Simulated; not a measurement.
# SmBi2O4I, PBE: a self-consistent calculation at fixed positions

Program: an electronic-structure code (development build), plane waves with its own PAW datasets. The cell is a known structure type with other elements put in, at an estimated volume. It was generated, and needn't be a real material.

## Input

Lengths are in Å, energies in eV and positions fractional. Keys for the starting density, mixing and convergence are left out.

```yaml
crystal:
  lattice:
    - [3.97041393, 0.0, 0.0]
    - [0.0, 3.97041393, 0.0]
    - [0.0, 0.0, 9.68709465]
  atoms:
    - { symbol: Sm, position: [0.0, 0.0, 0.0] }
    - { symbol: Bi, position: [0.5, 0.5, 0.7396] }
    - { symbol: Bi, position: [0.5, 0.5, 0.2604] }
    - { symbol: O, position: [0.5, 0.0, 0.856] }
    - { symbol: O, position: [0.0, 0.5, 0.856] }
    - { symbol: O, position: [0.5, 0.0, 0.144] }
    - { symbol: O, position: [0.0, 0.5, 0.144] }
    - { symbol: I, position: [0.0, 0.0, 0.5] }
kpoints:
  mp_grid: { grid: [5, 5, 2], shift: [0.0, 0.0, 0.5] }
magnetization:
  spin_polarized: true
scf:
  occupations: { method: fermi_dirac }
hamiltonian:
  pseudopotentials: { kind: paw }
  xc: pbe
basis:
  ecutwfc: 420
```

## Result

- Free energy: -42824.5330 eV per cell, -5353.0666 eV per atom (its zero depends on the PAW datasets)
- Energy extrapolated to zero smearing: -42824.4483 eV per cell
- Valence electrons: 87
- k-points at the start of the run: 6
- Spin: collinear
- Total spin moment of the cell: about 5.0 μB

Electrons near each atom are the smooth valence density's integral over a sphere (radii in Å: Sm 1.40, Bi 1.40, O 0.95, I 1.40). The spheres may overlap, only waves up to 11 Å⁻¹ are summed, and the values aren't ionic charges. The spin moments are the program's own, from other spheres that don't overlap.

| Atom | Electrons | Spin moment, μB |
|---|---|---|
| Sm 1 | 13.71 | 4.97 |
| Bi 2 | 12.66 | 0.00 |
| Bi 3 | 12.66 | 0.00 |
| O 4 | 5.66 | -0.04 |
| O 5 | 5.66 | -0.04 |
| O 6 | 5.66 | -0.04 |
| O 7 | 5.66 | -0.04 |
| I 8 | 15.12 | 0.00 |

Long-wave Fourier components of the smooth valence density, as its integral over the cell times exp(-iG·r), in electrons:

| h k l | d, Å | Re | Im |
|---|---|---|---|
| 0 0 1 | 9.687 | 11.5 | 0.00 |
| 0 0 2 | 4.843 | -1.57 | 0.00 |
| 0 1 0 | 3.970 | 3.48 | 0.00 |
| 1 0 0 | 3.970 | 3.48 | 0.00 |
| 0 1 1 | 3.674 | -0.17 | 0.00 |
| 0 1 -1 | 3.674 | -0.17 | 0.00 |
| 1 0 1 | 3.674 | -0.17 | 0.00 |
| 1 0 -1 | 3.674 | -0.17 | 0.00 |
| 0 0 3 | 3.229 | -15.4 | 0.00 |
| 0 1 2 | 3.071 | 35.1 | 0.00 |
| 0 1 -2 | 3.071 | 35.1 | 0.00 |
| 1 0 2 | 3.071 | 35.1 | 0.00 |
| 1 0 -2 | 3.071 | 35.1 | 0.00 |
| 1 1 0 | 2.808 | 14.9 | 0.00 |

This state isn't known to be the ground state. An open f shell has many self-consistent states, and a run often ends in a higher one.
